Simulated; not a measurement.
# Pu2O4, LDA: a self-consistent calculation at fixed positions

Program: an electronic-structure code (development build), plane waves with its own PAW datasets. The cell is a known structure type with other elements put in, at an estimated volume. It was generated, and needn't be a real material.

## Input

Lengths are in Å, energies in eV and positions fractional. Keys for the starting density, mixing and convergence are left out.

```yaml
crystal:
  lattice:
    - [2.73552421, 2.73552421, 0.0]
    - [-2.73552421, 2.73552421, 0.0]
    - [0.0, 0.0, 5.47104842]
  atoms:
    - { symbol: Pu, position: [0.0, 0.0, 0.0], spin: 4.0 }
    - { symbol: Pu, position: [0.5, 0.5, 0.5], spin: 4.0 }
    - { symbol: O, position: [0.5, 0.0, 0.25] }
    - { symbol: O, position: [0.0, 0.5, 0.75] }
    - { symbol: O, position: [0.5, 0.0, 0.75] }
    - { symbol: O, position: [0.0, 0.5, 0.25] }
kpoints:
  mp_grid: { grid: [5, 5, 4], shift: [0.0, 0.0, 0.5] }
magnetization:
  spin_polarized: true
scf:
  occupations: { method: fermi_dirac, width: 0.0814 }
hamiltonian:
  pseudopotentials: { kind: paw }
  xc: lda
basis:
  ecutwfc: 420
```

## Result

- Free energy: -31585.0942 eV per cell, -5264.1824 eV per atom (its zero depends on the PAW datasets)
- Energy extrapolated to zero smearing: -31585.0090 eV per cell
- Valence electrons: 56
- k-points at the start of the run: 12
- Spin: collinear
- Total spin moment of the cell: about 8.0 μB

Electrons near each atom are the smooth valence density's integral over a sphere (radii in Å: Pu 1.40, O 0.95). The spheres may overlap, only waves up to 11 Å⁻¹ are summed, and the values aren't ionic charges. The spin moments are the program's own, from other spheres that don't overlap.

| Atom | Electrons | Spin moment, μB |
|---|---|---|
| Pu 1 | 13.25 | 3.78 |
| Pu 2 | 13.25 | 3.78 |
| O 3 | 5.64 | -0.13 |
| O 4 | 5.64 | -0.13 |
| O 5 | 5.64 | -0.13 |
| O 6 | 5.64 | -0.13 |

Long-wave Fourier components of the smooth valence density, as the integral over the cell of the density times exp(-iG·r), in electrons:

| h k l | d, Å | Re | Im |
|---|---|---|---|
| 0 1 1 | 3.159 | 15.8 | 0.00 |
| 0 1 -1 | 3.159 | 15.8 | 0.00 |
| 1 0 1 | 3.159 | 15.8 | 0.00 |
| 1 0 -1 | 3.159 | 15.8 | 0.00 |
| 0 0 2 | 2.736 | -3.87 | 0.00 |
| 1 1 0 | 2.736 | -3.87 | 0.00 |
| 1 -1 0 | 2.736 | -3.87 | 0.00 |
| 0 2 0 | 1.934 | 17.7 | 0.00 |
| 1 1 2 | 1.934 | 17.7 | 0.00 |
| 1 1 -2 | 1.934 | 17.7 | 0.00 |
| 1 -1 2 | 1.934 | 17.7 | 0.00 |
| 1 -1 -2 | 1.934 | 17.7 | 0.00 |
| 2 0 0 | 1.934 | 17.7 | 0.00 |
| 0 1 3 | 1.650 | 3.57 | 0.00 |

This state isn't known to be the ground state. An open f shell has many self-consistent states, and a run often ends in a higher one.
